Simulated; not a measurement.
# Ag6P2O8, r2SCAN: a self-consistent calculation at fixed positions

Program: an electronic-structure code (development build), plane waves with its own PAW datasets. The cell is strained, with displaced atoms. It was generated, and needn't be a real material.

## Input

Lengths are in Å, energies in eV and positions fractional. Keys for the starting density, mixing and convergence are left out.

```yaml
crystal:
  lattice:
    - [6.112753, -0.114196, -0.098395]
    - [-0.114196, 5.597467, -0.226146]
    - [-0.098395, -0.226146, 6.668079]
  atoms:
    - { symbol: Ag, position: [0.244171, 0.000984, 0.501508] }
    - { symbol: Ag, position: [0.50116, 0.253853, 0.996483] }
    - { symbol: Ag, position: [0.751955, 0.994298, 0.500871] }
    - { symbol: Ag, position: [0.506339, 0.752857, 0.004662] }
    - { symbol: Ag, position: [0.00299, 0.50444, 0.252208] }
    - { symbol: Ag, position: [0.991686, 0.497061, 0.747884] }
    - { symbol: P, position: [0.002693, 0.005731, 0.000298] }
    - { symbol: P, position: [0.502459, 0.498001, 0.499475] }
    - { symbol: O, position: [0.152029, 0.146988, 0.150558] }
    - { symbol: O, position: [0.653577, 0.34981, 0.35372] }
    - { symbol: O, position: [0.853653, 0.856782, 0.148561] }
    - { symbol: O, position: [0.352876, 0.647295, 0.353562] }
    - { symbol: O, position: [0.155716, 0.84321, 0.856732] }
    - { symbol: O, position: [0.648717, 0.646216, 0.646932] }
    - { symbol: O, position: [0.848579, 0.148755, 0.846813] }
    - { symbol: O, position: [0.349372, 0.361074, 0.653202] }
kpoints:
  mp_grid: { grid: [3, 3, 3], shift: [0.0, 0.5, 0.0] }
magnetization:
  spin_polarized: false
scf:
  occupations: { method: fermi_dirac }
  lower_state_search: "off"
hamiltonian:
  pseudopotentials: { kind: paw }
  xc: r2scan
basis:
  ecutwfc: 500
```

## Result

- Free energy: -51687.8936 eV per cell, -3230.4934 eV per atom (its zero depends on the PAW datasets)
- Energy extrapolated to zero smearing: -51687.8899 eV per cell
- Valence electrons: 172
- k-points at the start of the run: 14
- Spin: not polarised

Electrons near each atom are the smooth valence density's integral over a sphere (radii in Å: Ag 1.40, P 1.39, O 0.95). The spheres may overlap, only waves up to 11 Å⁻¹ are summed, and the values aren't ionic charges.

| Atom | Electrons |
|---|---|
| Ag 1 | 17.90 |
| Ag 2 | 17.84 |
| Ag 3 | 17.87 |
| Ag 4 | 17.86 |
| Ag 5 | 17.92 |
| Ag 6 | 17.96 |
| P 7 | 8.75 |
| P 8 | 9.07 |
| O 9 | 5.93 |
| O 10 | 5.83 |
| O 11 | 5.79 |
| O 12 | 5.80 |
| O 13 | 5.80 |
| O 14 | 5.94 |
| O 15 | 5.77 |
| O 16 | 5.79 |

Long-wave Fourier components of the smooth valence density, as the integral over the cell of the density times exp(-iG·r), in electrons:

| h k l | d, Å | Re | Im |
|---|---|---|---|
| 0 0 1 | 6.651 | -0.58 | 0.22 |
| 1 0 0 | 6.107 | 0.67 | 1.26 |
| 0 1 0 | 5.583 | -0.50 | 0.69 |
| 1 0 -1 | 4.574 | -10.8 | 0.37 |
| 0 1 -1 | 4.444 | -11.3 | 0.11 |
| 1 0 1 | 4.426 | -12.8 | -0.12 |
| 1 -1 0 | 4.207 | -9.05 | -0.22 |
| 0 1 1 | 4.126 | -8.52 | -0.90 |
| 1 1 0 | 4.040 | -10.1 | -0.38 |
| 1 -1 1 | 3.611 | 0.08 | -0.64 |
| 1 1 -1 | 3.576 | -0.98 | 0.10 |
| 1 -1 -1 | 3.502 | -1.20 | 0.03 |
| 1 1 1 | 3.341 | 0.41 | 0.46 |
| 0 0 2 | 3.325 | 19.6 | -0.49 |

This state isn't known to be the ground state.
